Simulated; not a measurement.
# Cu4As4S4, r2SCAN: a self-consistent calculation at fixed positions

Program: an electronic-structure code (development build), plane waves with its own PAW datasets. The cell is strained, with displaced atoms. It was generated, and needn't be a real material.

## Input

Lengths are in Å, energies in eV and positions fractional. Keys for the starting density, mixing and convergence are left out.

```yaml
crystal:
  lattice:
    - [11.250496, -0.024722, -0.018313]
    - [-0.008177, 3.713807, -0.004827]
    - [-0.008801, -0.007014, 5.39579]
  atoms:
    - { symbol: Cu, position: [0.173668, 0.256423, 0.06145], spin: 1.0 }
    - { symbol: Cu, position: [0.325864, 0.741098, 0.557424], spin: 1.0 }
    - { symbol: Cu, position: [0.67502, 0.248325, 0.435839], spin: 1.0 }
    - { symbol: Cu, position: [0.824503, 0.752202, 0.933608], spin: 1.0 }
    - { symbol: As, position: [0.013271, 0.248434, 0.357036] }
    - { symbol: As, position: [0.482579, 0.763946, 0.853286] }
    - { symbol: As, position: [0.516091, 0.255165, 0.149499] }
    - { symbol: As, position: [0.991033, 0.742216, 0.647338] }
    - { symbol: S, position: [0.164588, 0.751993, 0.818704] }
    - { symbol: S, position: [0.333068, 0.247142, 0.321281] }
    - { symbol: S, position: [0.664016, 0.756669, 0.680311] }
    - { symbol: S, position: [0.832862, 0.25072, 0.178926] }
kpoints:
  mp_grid: { grid: [2, 5, 4], shift: [0.0, 0.0, 0.0] }
magnetization:
  spin_polarized: true
scf:
  occupations: { method: gaussian, width: 0.0173 }
hamiltonian:
  pseudopotentials: { kind: paw }
  xc: r2scan
basis:
  ecutwfc: 500
```

## Result

- Free energy: -49609.1831 eV per cell, -4134.0986 eV per atom (its zero depends on the PAW datasets)
- Energy extrapolated to zero smearing: -49609.1830 eV per cell
- Valence electrons: 160
- k-points at the start of the run: 22
- Spin: collinear, with every site's spin moment under 0.01 μB

Electrons near each atom are the smooth valence density's integral over a sphere (radii in Å: Cu 1.40, As 1.40, S 1.32). The spheres may overlap, only waves up to 11 Å⁻¹ are summed, and the values aren't ionic charges.

| Atom | Electrons |
|---|---|
| Cu 1 | 18.84 |
| Cu 2 | 18.88 |
| Cu 3 | 18.88 |
| Cu 4 | 18.83 |
| As 5 | 14.26 |
| As 6 | 14.22 |
| As 7 | 14.21 |
| As 8 | 14.34 |
| S 9 | 5.59 |
| S 10 | 5.54 |
| S 11 | 5.53 |
| S 12 | 5.53 |

Long-wave Fourier components of the smooth valence density, as its integral over the cell times exp(-iG·r), in electrons:

| h k l | d, Å | Re | Im |
|---|---|---|---|
| 1 0 0 | 11.250 | 0.06 | -0.37 |
| 2 0 0 | 5.625 | 1.43 | -0.76 |
| 0 0 1 | 5.396 | -0.67 | -0.06 |
| 1 0 -1 | 4.871 | 2.08 | -0.42 |
| 1 0 1 | 4.859 | 2.47 | 1.15 |
| 2 0 -1 | 3.900 | 14.5 | -0.41 |
| 2 0 1 | 3.888 | -15.3 | 0.25 |
| 3 0 0 | 3.750 | 0.62 | -1.95 |
| 0 1 0 | 3.714 | -0.72 | -0.06 |
| 1 -1 0 | 3.531 | -1.73 | 1.68 |
| 1 1 0 | 3.522 | -0.23 | 1.34 |
| 2 -1 0 | 3.106 | 46.3 | -0.09 |
| 2 1 0 | 3.093 | -44.9 | -0.04 |
| 3 0 -1 | 3.084 | -84.3 | 0.46 |

This state isn't known to be the ground state.
